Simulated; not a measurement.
# Ba3In2O6, a composed functional: a self-consistent calculation at fixed positions

Program: an electronic-structure code (development build), plane waves with its own PAW datasets. The cell is disordered. It was generated, and needn't be a real material.

## Input

Lengths are in Å, energies in eV and positions fractional. Keys for the starting density, mixing and convergence are left out.

```yaml
crystal:
  lattice:
    - [5.58601, -1.195355, 0.126633]
    - [-0.153949, 6.475315, 0.648314]
    - [0.474279, 0.900756, 5.430567]
  atoms:
    - { symbol: Ba, position: [0.991954, 0.127427, 0.642229] }
    - { symbol: Ba, position: [0.06654, 0.69821, 0.387569] }
    - { symbol: Ba, position: [0.733809, 0.424733, 0.994652] }
    - { symbol: In, position: [0.554234, 0.829794, 0.035189] }
    - { symbol: In, position: [0.510517, 0.508658, 0.482236] }
    - { symbol: O, position: [0.216512, 0.52622, 0.817272] }
    - { symbol: O, position: [0.277937, 0.017023, 0.978833] }
    - { symbol: O, position: [0.497021, 0.182609, 0.729674] }
    - { symbol: O, position: [0.252003, 0.383965, 0.11852] }
    - { symbol: O, position: [0.501046, 0.882557, 0.562201] }
    - { symbol: O, position: [0.793718, 0.975622, 0.273228] }
kpoints:
  mp_grid: { grid: [3, 3, 4], shift: [0.0, 0.0, 0.0] }
magnetization:
  spin_polarized: false
scf:
  occupations: { method: cold, width: 0.0664 }
  lower_state_search: "off"
hamiltonian:
  pseudopotentials: { kind: paw }
  xc: { exchange: r2scan, correlation: pbesol }
basis:
  ecutwfc: 500
```

## Result

- Free energy: -32576.6198 eV per cell, -2961.5109 eV per atom (its zero depends on the PAW datasets)
- Energy extrapolated to zero smearing: -32576.6210 eV per cell
- Valence electrons: 92
- k-points at the start of the run: 19
- Spin: not polarised

Electrons near each atom are the smooth valence density's integral over a sphere (radii in Å: Ba 1.40, In 1.40, O 0.95). The spheres may overlap, only waves up to 11 Å⁻¹ are summed, and the values aren't ionic charges.

| Atom | Electrons |
|---|---|
| Ba 1 | 7.40 |
| Ba 2 | 7.50 |
| Ba 3 | 7.47 |
| In 4 | 11.57 |
| In 5 | 11.61 |
| O 6 | 5.52 |
| O 7 | 5.56 |
| O 8 | 5.55 |
| O 9 | 5.46 |
| O 10 | 5.43 |
| O 11 | 5.57 |

Long-wave Fourier components of the smooth valence density, as its integral over the cell times exp(-iG·r), in electrons:

| h k l | d, Å | Re | Im |
|---|---|---|---|
| 0 1 0 | 6.078 | -1.48 | 4.75 |
| 1 0 0 | 5.508 | -18.0 | -2.44 |
| 0 0 1 | 5.286 | 2.38 | 1.53 |
| 1 -1 0 | 4.731 | 3.72 | 11.6 |
| 0 1 1 | 4.700 | 13.9 | -0.71 |
| 1 0 1 | 4.110 | 3.88 | -6.24 |
| 1 -1 -1 | 3.716 | -10.1 | 6.99 |
| 1 1 0 | 3.643 | -1.47 | 0.47 |
| 1 0 -1 | 3.574 | -6.80 | 0.48 |
| 0 1 -1 | 3.526 | -4.39 | -1.99 |
| 1 1 1 | 3.450 | -10.3 | -7.30 |
| 1 -1 1 | 3.361 | -1.82 | -4.88 |
| 0 2 0 | 3.039 | 13.5 | 7.26 |
| 0 2 1 | 3.031 | 8.10 | 10.3 |

This state isn't known to be the ground state.
